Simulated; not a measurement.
# LuSi2Au2, a composed functional: a self-consistent calculation at fixed positions

Program: an electronic-structure code (development build), plane waves with its own PAW datasets. The cell is a known structure type with other elements put in, then strained and with its atoms displaced. It was generated, and needn't be a real material.

## Input

Lengths are in Å, energies in eV and positions fractional. Keys for the starting density, mixing and convergence are left out.

```yaml
crystal:
  lattice:
    - [0.021481, 4.25385, -0.03559]
    - [4.123331, 0.021481, 0.014624]
    - [2.054889, 2.180296, -4.976429]
  atoms:
    - { symbol: Lu, position: [0.989371, 0.010883, 0.964952] }
    - { symbol: Si, position: [0.355743, 0.416228, 0.254752] }
    - { symbol: Si, position: [0.612682, 0.605687, 0.755358] }
    - { symbol: Au, position: [0.762261, 0.265225, 0.465298] }
    - { symbol: Au, position: [0.239728, 0.714016, 0.498499] }
kpoints:
  mp_grid: { grid: [5, 5, 4], shift: [0.0, 0.5, 0.0] }
magnetization:
  spin_polarized: false
scf:
  occupations: { method: fermi_dirac }
  lower_state_search: "off"
hamiltonian:
  pseudopotentials: { kind: paw }
  xc: { exchange: pbe, correlation: pbe }
basis:
  ecutwfc: 420
```

## Result

- Free energy: -42303.5924 eV per cell, -8460.7185 eV per atom (its zero depends on the PAW datasets)
- Energy extrapolated to zero smearing: -42303.5715 eV per cell
- Valence electrons: 71
- k-points at the start of the run: 51
- Spin: not polarised

Electrons near each atom are the smooth valence density's integral over a sphere (radii in Å: Lu 1.40, Si 1.40, Au 1.40). The spheres may overlap, only waves up to 11 Å⁻¹ are summed, and the values aren't ionic charges.

| Atom | Electrons |
|---|---|
| Lu 1 | 22.80 |
| Si 2 | 4.25 |
| Si 3 | 3.69 |
| Au 4 | 18.25 |
| Au 5 | 18.35 |

Long-wave Fourier components of the smooth valence density, as its integral over the cell times exp(-iG·r), in electrons:

| h k l | d, Å | Re | Im |
|---|---|---|---|
| 0 0 1 | 4.965 | -10.3 | 1.08 |
| 1 0 1 | 3.934 | 16.9 | 5.47 |
| 1 0 0 | 3.886 | 18.8 | 1.04 |
| 0 1 0 | 3.818 | 11.8 | -1.42 |
| 0 1 1 | 3.798 | 18.6 | 3.42 |
| 1 1 1 | 2.976 | -4.01 | -0.30 |
| 1 -1 0 | 2.945 | -4.15 | 4.32 |
| 1 0 2 | 2.634 | 11.9 | 7.08 |
| 1 0 -1 | 2.591 | 12.8 | -1.84 |
| 0 1 -1 | 2.590 | 20.9 | -4.73 |
| 0 1 2 | 2.572 | 16.3 | 5.77 |
| 1 1 2 | 2.560 | 32.9 | 12.2 |
| 1 -1 1 | 2.552 | 34.2 | 6.18 |
| 1 1 0 | 2.545 | 34.8 | 1.13 |

This state isn't known to be the ground state.
